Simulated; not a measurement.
# Os3Be, r2SCAN: a self-consistent calculation at fixed positions

Program: an electronic-structure code (development build), plane waves with its own PAW datasets. The cell is a known structure type with other elements put in, at an estimated volume. It was generated, and needn't be a real material.

## Input

Lengths are in Å, energies in eV and positions fractional. Keys for the starting density, mixing and convergence are left out.

```yaml
crystal:
  lattice:
    - [3.709539, 0.0, 0.0]
    - [0.0, 3.709539, 0.0]
    - [0.0, 0.0, 3.709539]
  atoms:
    - { symbol: Os, position: [0.0, 0.5, 0.5] }
    - { symbol: Os, position: [0.5, 0.0, 0.5] }
    - { symbol: Os, position: [0.5, 0.5, 0.0] }
    - { symbol: Be, position: [0.0, 0.0, 0.0] }
kpoints:
  mp_grid: { grid: [5, 5, 5], shift: [0.0, 0.0, 0.0] }
magnetization:
  spin_polarized: false
scf:
  occupations: { method: fermi_dirac }
  lower_state_search: "off"
hamiltonian:
  pseudopotentials: { kind: paw }
  xc: r2scan
basis:
  ecutwfc: 500
```

## Result

- Free energy: -34284.3547 eV per cell, -8571.0887 eV per atom (its zero depends on the PAW datasets)
- Energy extrapolated to zero smearing: -34284.2849 eV per cell
- Valence electrons: 50
- k-points at the start of the run: 10
- Spin: not polarised

Electrons near each atom are the smooth valence density's integral over a sphere (radii in Å: Os 1.40, Be 1.31). The spheres may overlap, only waves up to 11 Å⁻¹ are summed, and the values aren't ionic charges.

| Atom | Electrons |
|---|---|
| Os 1 | 15.28 |
| Os 2 | 15.28 |
| Os 3 | 15.28 |
| Be 4 | 2.22 |

Long-wave Fourier components of the smooth valence density, as its integral over the cell times exp(-iG·r), in electrons:

| h k l | d, Å | Re | Im |
|---|---|---|---|
| 0 0 1 | 3.709 | -10.0 | 0.00 |
| 0 1 0 | 3.709 | -10.0 | 0.00 |
| 1 0 0 | 3.709 | -10.0 | 0.00 |
| 0 1 1 | 2.623 | -7.43 | 0.00 |
| 0 1 -1 | 2.623 | -7.43 | 0.00 |
| 1 0 1 | 2.623 | -7.43 | 0.00 |
| 1 0 -1 | 2.623 | -7.43 | 0.00 |
| 1 1 0 | 2.623 | -7.43 | 0.00 |
| 1 -1 0 | 2.623 | -7.43 | 0.00 |
| 1 1 1 | 2.142 | 17.3 | 0.00 |
| 1 1 -1 | 2.142 | 17.3 | 0.00 |
| 1 -1 1 | 2.142 | 17.3 | 0.00 |
| 1 -1 -1 | 2.142 | 17.3 | 0.00 |
| 0 0 2 | 1.855 | 13.1 | 0.00 |

This state isn't known to be the ground state.
